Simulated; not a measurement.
# Cr2F6Cl, BLYP: a self-consistent calculation at fixed positions

Program: an electronic-structure code (development build), plane waves with its own PAW datasets. The cell is a crystal's, with a point defect. It was generated, and needn't be a real material.

## Input

Lengths are in Å, energies in eV and positions fractional. Keys for the starting density, mixing and convergence are left out.

```yaml
crystal:
  lattice:
    - [5.100086, 0.008503, -0.00618]
    - [-2.542679, 4.418452, -0.009132]
    - [-2.553438, 1.45662, 4.830233]
  atoms:
    - { symbol: Cr, position: [0.001734, 0.994949, 0.016502] }
    - { symbol: Cr, position: [0.533412, 0.462031, 0.520132] }
    - { symbol: F, position: [0.938914, 0.788751, 0.726407] }
    - { symbol: F, position: [0.255093, 0.386654, 0.76644] }
    - { symbol: F, position: [0.576777, 0.073621, 0.768121] }
    - { symbol: F, position: [0.074882, 0.220824, 0.30238] }
    - { symbol: F, position: [0.743174, 0.602896, 0.255031] }
    - { symbol: F, position: [0.473104, 0.91973, 0.274117] }
    - { symbol: Cl, position: [0.753764, 0.116556, 0.423914] }
kpoints:
  mp_grid: { grid: [4, 4, 4], shift: [0.0, 0.0, 0.5] }
magnetization:
  spin_polarized: false
scf:
  occupations: { method: cold, width: 0.0126 }
  lower_state_search: "off"
hamiltonian:
  pseudopotentials: { kind: paw }
  xc: blyp
basis:
  ecutwfc: 420
```

## Result

- Free energy: -12706.4753 eV per cell, -1411.8306 eV per atom (its zero depends on the PAW datasets)
- Energy extrapolated to zero smearing: -12706.4752 eV per cell
- Valence electrons: 77
- k-points at the start of the run: 32
- Spin: not polarised

Electrons near each atom are the smooth valence density's integral over a sphere (radii in Å: Cr 1.40, F 0.96, Cl 1.28). The spheres may overlap, only waves up to 11 Å⁻¹ are summed, and the values aren't ionic charges.

| Atom | Electrons |
|---|---|
| Cr 1 | 13.12 |
| Cr 2 | 13.54 |
| F 3 | 6.71 |
| F 4 | 6.67 |
| F 5 | 6.72 |
| F 6 | 6.76 |
| F 7 | 6.74 |
| F 8 | 7.04 |
| Cl 9 | 7.92 |

Long-wave Fourier components of the smooth valence density, as its integral over the cell times exp(-iG·r), in electrons:

| h k l | d, Å | Re | Im |
|---|---|---|---|
| 0 0 1 | 4.831 | -7.24 | -1.48 |
| 0 1 0 | 4.237 | 7.57 | -5.66 |
| 1 0 0 | 4.226 | -0.29 | 8.33 |
| 1 -1 -1 | 4.220 | -1.72 | -0.58 |
| 1 0 -1 | 3.784 | 13.1 | -4.48 |
| 1 -1 0 | 3.770 | 20.6 | -0.10 |
| 0 1 1 | 3.766 | 17.1 | 2.39 |
| 0 1 -1 | 2.810 | 13.8 | 6.12 |
| 1 -1 -2 | 2.799 | 20.4 | 2.62 |
| 1 0 1 | 2.797 | 19.6 | -5.78 |
| 1 1 0 | 2.556 | 3.97 | 3.41 |
| 2 -1 -1 | 2.550 | 3.16 | -3.49 |
| 1 -2 -1 | 2.549 | 4.14 | -5.70 |
| 1 0 -2 | 2.430 | 0.70 | 2.13 |

This state isn't known to be the ground state.
